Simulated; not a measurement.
# H6FeReMg, r2SCAN +U: a self-consistent calculation at fixed positions

Program: an electronic-structure code (development build), plane waves with its own PAW datasets. The cell is a crystal's, with a point defect. It was generated, and needn't be a real material.

## Input

Lengths are in Å, energies in eV and positions fractional. Keys for the starting density, mixing and convergence are left out.

```yaml
crystal:
  lattice:
    - [-0.01429, 3.178389, 3.199601]
    - [3.21831, -0.028545, 3.213856]
    - [3.213907, 3.188241, -0.024141]
  atoms:
    - { symbol: H, position: [0.748247, 0.230286, 0.246634] }
    - { symbol: H, position: [0.236589, 0.757281, 0.258484] }
    - { symbol: H, position: [0.245604, 0.753883, 0.761242] }
    - { symbol: H, position: [0.74676, 0.251433, 0.765653] }
    - { symbol: H, position: [0.249355, 0.243208, 0.753724] }
    - { symbol: H, position: [0.77146, 0.757293, 0.231714] }
    - { symbol: Fe, position: [0.003706, 0.009595, 0.984173], spin: -0.16 }
    - { symbol: Re, position: [0.246677, 0.261847, 0.239105], spin: -4.34 }
    - { symbol: Mg, position: [0.755042, 0.755268, 0.748092] }
kpoints:
  mp_grid: { grid: [5, 5, 5], shift: [0.0, 0.5, 0.0] }
magnetization:
  spin_polarized: true
scf:
  occupations: { method: fermi_dirac }
  lower_state_search: "off"
hamiltonian:
  pseudopotentials: { kind: paw }
  xc: r2scan
  hubbard:
    projectors: all-electron-ortho-atomic
    sites: [{ species: Fe, l: d, u_eff: 2.25 }]
total_charge: -2
basis:
  ecutwfc: 500
```

## Result

- Free energy: -17360.2107 eV per cell, -1928.9123 eV per atom (its zero depends on the PAW datasets)
- Valence electrons: 49
- Spin: collinear
- Total spin moment of the cell: about -2.1 μB

Electrons near each atom are the smooth valence density's integral over a sphere (radii in Å: H 0.66, Fe 1.40, Re 1.40, Mg 1.40). The spheres may overlap, only waves up to 11 Å⁻¹ are summed, and the values aren't ionic charges. The spin moments are the program's own, from other spheres that don't overlap.

| Atom | Electrons | Spin moment, μB |
|---|---|---|
| H 1 | 0.73 | 0.02 |
| H 2 | 0.71 | 0.01 |
| H 3 | 0.74 | 0.01 |
| H 4 | 0.75 | 0.02 |
| H 5 | 0.74 | 0.01 |
| H 6 | 0.73 | 0.02 |
| Fe 7 | 17.42 | -1.01 |
| Re 8 | 13.91 | -0.61 |
| Mg 9 | 9.18 | 0.02 |

Eigenvalues of the Hubbard occupation matrices (spin up; spin down):

- Fe 7 3d: 0.37 0.40 0.77 0.79 0.79; 0.78 0.79 0.92 0.92 0.93

Long-wave Fourier components of the smooth valence density, as its integral over the cell times exp(-iG·r), in electrons:

| h k l | d, Å | Re | Im |
|---|---|---|---|
| 0 1 0 | 3.728 | 12.6 | -3.24 |
| 0 0 1 | 3.722 | 13.7 | -1.15 |
| 1 0 0 | 3.706 | 13.5 | -2.76 |
| 1 1 1 | 3.684 | 12.6 | 2.66 |
| 0 1 1 | 3.223 | -2.77 | 0.58 |
| 1 1 0 | 3.219 | -2.77 | 0.16 |
| 1 0 1 | 3.197 | -2.72 | 0.28 |
| 0 1 -1 | 2.282 | 20.2 | -2.56 |
| 1 0 -1 | 2.281 | 20.3 | -1.52 |
| 1 -1 0 | 2.277 | 20.3 | 0.80 |
| 1 2 1 | 2.274 | 20.3 | -1.45 |
| 1 1 2 | 2.263 | 20.2 | 1.46 |
| 2 1 1 | 2.255 | 20.1 | -0.23 |
| 1 1 -1 | 1.947 | 7.76 | -0.20 |

This state isn't known to be the ground state.
